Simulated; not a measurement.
# Ag4Cu4O8, PBE: a self-consistent calculation at fixed positions

Program: an electronic-structure code (development build), plane waves with its own PAW datasets. The cell is disordered. It was generated, and needn't be a real material.

## Input

Lengths are in Å, energies in eV and positions fractional. Keys for the starting density, mixing and convergence are left out.

```yaml
crystal:
  lattice:
    - [6.243233, 0.315909, -0.789883]
    - [-1.047993, 6.793835, -0.98311]
    - [-0.505681, -0.057031, 5.415786]
  atoms:
    - { symbol: Ag, position: [0.116834, 0.832789, 0.453706] }
    - { symbol: Ag, position: [0.591893, 0.77021, 0.15005] }
    - { symbol: Ag, position: [0.045018, 0.583093, 0.814872] }
    - { symbol: Ag, position: [0.201173, 0.407501, 0.264009] }
    - { symbol: Cu, position: [0.213543, 0.226952, 0.698287] }
    - { symbol: Cu, position: [0.212192, 0.97251, 0.028516] }
    - { symbol: Cu, position: [0.809637, 0.278498, 0.4191] }
    - { symbol: Cu, position: [0.617619, 0.430024, 0.804548] }
    - { symbol: O, position: [0.489906, 0.962323, 0.81158] }
    - { symbol: O, position: [0.859821, 0.223302, 0.992079] }
    - { symbol: O, position: [0.418307, 0.652959, 0.599147] }
    - { symbol: O, position: [0.708432, 0.69584, 0.574564] }
    - { symbol: O, position: [0.815833, 0.958728, 0.605191] }
    - { symbol: O, position: [0.479846, 0.234619, 0.127559] }
    - { symbol: O, position: [0.493193, 0.051794, 0.390435] }
    - { symbol: O, position: [0.893814, 0.011481, 0.168124] }
kpoints:
  mp_grid: { grid: [3, 3, 4], shift: [0.0, 0.0, 0.0] }
magnetization:
  spin_polarized: false
scf:
  occupations: { method: fermi_dirac }
  lower_state_search: "off"
hamiltonian:
  pseudopotentials: { kind: paw }
  xc: pbe
basis:
  ecutwfc: 420
```

## Result

- Free energy: -61371.2475 eV per cell, -3835.7030 eV per atom (its zero depends on the PAW datasets)
- Energy extrapolated to zero smearing: -61371.0409 eV per cell
- Valence electrons: 200
- k-points at the start of the run: 19
- Spin: not polarised

Electrons near each atom are the smooth valence density's integral over a sphere (radii in Å: Ag 1.40, Cu 1.40, O 0.95). The spheres may overlap, only waves up to 11 Å⁻¹ are summed, and the values aren't ionic charges.

| Atom | Electrons |
|---|---|
| Ag 1 | 17.86 |
| Ag 2 | 17.79 |
| Ag 3 | 17.88 |
| Ag 4 | 17.85 |
| Cu 5 | 18.08 |
| Cu 6 | 18.15 |
| Cu 7 | 18.04 |
| Cu 8 | 18.04 |
| O 9 | 5.23 |
| O 10 | 5.27 |
| O 11 | 5.30 |
| O 12 | 5.27 |
| O 13 | 5.23 |
| O 14 | 5.32 |
| O 15 | 5.27 |
| O 16 | 5.33 |

Long-wave Fourier components of the smooth valence density, as the integral over the cell of the density times exp(-iG·r), in electrons:

| h k l | d, Å | Re | Im |
|---|---|---|---|
| 0 1 0 | 6.832 | 0.53 | -9.11 |
| 1 0 0 | 6.108 | 8.58 | -14.8 |
| 0 0 1 | 5.242 | -2.57 | 4.05 |
| 1 -1 0 | 4.842 | -0.40 | -6.94 |
| 1 0 -1 | 4.530 | -14.2 | -8.28 |
| 0 1 -1 | 4.521 | 0.27 | 23.2 |
| 1 1 0 | 4.311 | 1.92 | -15.5 |
| 0 1 1 | 3.871 | 8.33 | -14.4 |
| 1 1 -1 | 3.869 | -13.6 | -8.75 |
| 1 -1 -1 | 3.689 | -21.0 | -14.3 |
| 1 0 1 | 3.588 | -10.6 | -5.78 |
| 1 -1 1 | 3.438 | 31.2 | -1.52 |
| 0 2 0 | 3.416 | -10.2 | 25.2 |
| 1 -2 0 | 3.141 | 0.59 | -12.3 |

This state isn't known to be the ground state.
